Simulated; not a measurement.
# CuC2N2S2, r2SCAN: a self-consistent calculation at fixed positions

Program: an electronic-structure code (development build), plane waves with its own PAW datasets. The cell matches entry 1559345 of the Crystallography Open Database, at 1.030 times its volume per atom.

## Input

Lengths are in Å, energies in eV and positions fractional. Keys for the starting density, mixing and convergence are left out.

```yaml
crystal:
  lattice:
    - [3.9541248, 0.0, 0.0]
    - [-2.27742144, 5.23779465, 0.0]
    - [0.52633008, 1.11586017, 6.00132416]
  atoms:
    - { symbol: Cu, position: [0.0, 0.0, 0.0] }
    - { symbol: C, position: [0.73998, 0.51547, 0.78756] }
    - { symbol: C, position: [0.26002, 0.48453, 0.21244] }
    - { symbol: "N", position: [0.12878, 0.28463, 0.15861] }
    - { symbol: "N", position: [0.87122, 0.71537, 0.84139] }
    - { symbol: S, position: [0.54961, 0.22294, 0.71543] }
    - { symbol: S, position: [0.45039, 0.77706, 0.28457] }
kpoints:
  mp_grid: { grid: [5, 4, 3], shift: [0.0, 0.0, 0.5] }
magnetization:
  spin_polarized: false
scf:
  occupations: { method: fermi_dirac }
  lower_state_search: "off"
hamiltonian:
  pseudopotentials: { kind: paw }
  xc: r2scan
basis:
  ecutwfc: 500
```

## Result

- Free energy: -9713.9345 eV per cell, -1387.7049 eV per atom (its zero depends on the PAW datasets)
- Energy extrapolated to zero smearing: -9713.8890 eV per cell
- Valence electrons: 49
- k-points at the start of the run: 31
- Spin: not polarised

Electrons near each atom are the smooth valence density's integral over a sphere (radii in Å: Cu 1.40, C 1.06, N 1.02, S 1.32). The spheres may overlap, only waves up to 11 Å⁻¹ are summed, and the values aren't ionic charges.

| Atom | Electrons |
|---|---|
| Cu 1 | 18.74 |
| C 2 | 4.83 |
| C 3 | 4.83 |
| N 4 | 5.40 |
| N 5 | 5.40 |
| S 6 | 5.56 |
| S 7 | 5.56 |

Long-wave Fourier components of the smooth valence density, as the integral over the cell of the density times exp(-iG·r), in electrons:

| h k l | d, Å | Re | Im |
|---|---|---|---|
| 0 0 1 | 6.001 | 21.9 | 0.00 |
| 0 1 0 | 5.149 | 10.3 | 0.00 |
| 0 1 1 | 4.317 | 14.1 | 0.00 |
| 1 -1 0 | 3.764 | 17.8 | 0.00 |
| 0 1 -1 | 3.597 | 13.5 | 0.00 |
| 1 0 0 | 3.584 | 14.2 | 0.00 |
| 1 0 1 | 3.307 | 8.02 | 0.00 |
| 1 -1 1 | 3.228 | 32.1 | 0.00 |
| 1 -1 -1 | 3.151 | 3.46 | 0.00 |
| 0 0 2 | 3.001 | 3.21 | 0.00 |
| 1 0 -1 | 2.889 | 27.1 | 0.00 |
| 0 1 2 | 2.827 | 9.83 | 0.00 |
| 1 -2 0 | 2.685 | 10.4 | 0.00 |
| 0 2 0 | 2.575 | 7.87 | 0.00 |

This state isn't known to be the ground state.
